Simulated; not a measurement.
# Ni3V, PBE0: a self-consistent calculation at fixed positions

Program: an electronic-structure code (development build), plane waves with its own PAW datasets. The cell is strained, with displaced atoms. It was generated, and needn't be a real material.

## Input

Lengths are in Å, energies in eV and positions fractional. Keys for the starting density, mixing and convergence are left out.

```yaml
crystal:
  lattice:
    - [-0.029613, 3.473983, -0.056048]
    - [3.427829, -0.029613, -0.030692]
    - [1.73041, 1.779346, -3.545869]
  atoms:
    - { symbol: Ni, position: [0.479853, 0.481288, 0.045173], spin: 2.0 }
    - { symbol: V, position: [0.989053, 0.994536, 0.989041], spin: -2.0 }
    - { symbol: Ni, position: [0.763754, 0.231506, 0.481248], spin: 2.0 }
    - { symbol: Ni, position: [0.249533, 0.718497, 0.53896], spin: -2.0 }
kpoints:
  mp_grid: { grid: [6, 6, 5], shift: [0, 0, 0] }
magnetization:
  spin_polarized: true
scf:
  occupations: { method: fermi_dirac }
hamiltonian:
  pseudopotentials: { kind: paw }
  xc: pbe0
basis:
  ecutwfc: 420
```

## Result

- Free energy: -20424.5288 eV per cell, -5106.1322 eV per atom (its zero depends on the PAW datasets)
- Energy extrapolated to zero smearing: -20424.5235 eV per cell
- Valence electrons: 67
- k-points at the start of the run: 92
- Spin: collinear
- Total spin moment of the cell: about -0.3 μB

Electrons near each atom are the smooth valence density's integral over a sphere (radii in Å: Ni 1.38, V 1.40). The spheres may overlap, only waves up to 11 Å⁻¹ are summed, and the values aren't ionic charges. The spin moments are the program's own, from other spheres that don't overlap.

| Atom | Electrons | Spin moment, μB |
|---|---|---|
| Ni 1 | 18.39 | -0.11 |
| V 2 | 12.71 | -0.36 |
| Ni 3 | 18.37 | 0.10 |
| Ni 4 | 18.41 | 0.10 |

Long-wave Fourier components of the smooth valence density, as the integral over the cell of the density times exp(-iG·r), in electrons:

| h k l | d, Å | Re | Im |
|---|---|---|---|
| 0 0 1 | 3.501 | -5.52 | -1.62 |
| 1 0 1 | 3.152 | -1.54 | 2.98 |
| 0 1 1 | 3.101 | -9.18 | 2.82 |
| 1 0 0 | 3.071 | -4.10 | -1.20 |
| 0 1 0 | 3.056 | -6.48 | -1.50 |
| 1 -1 0 | 2.461 | -4.76 | 5.19 |
| 1 1 1 | 2.418 | -5.19 | -0.56 |
| 1 1 2 | 2.023 | 35.9 | -2.25 |
| 1 -1 1 | 2.023 | 35.9 | -7.68 |
| 1 -1 -1 | 2.004 | 36.1 | 0.06 |
| 1 0 2 | 1.967 | -10.4 | 6.65 |
| 1 1 0 | 1.957 | 35.8 | 5.40 |
| 0 1 2 | 1.946 | 2.58 | 5.59 |
| 0 1 -1 | 1.913 | 0.34 | -3.14 |

This state isn't known to be the ground state.
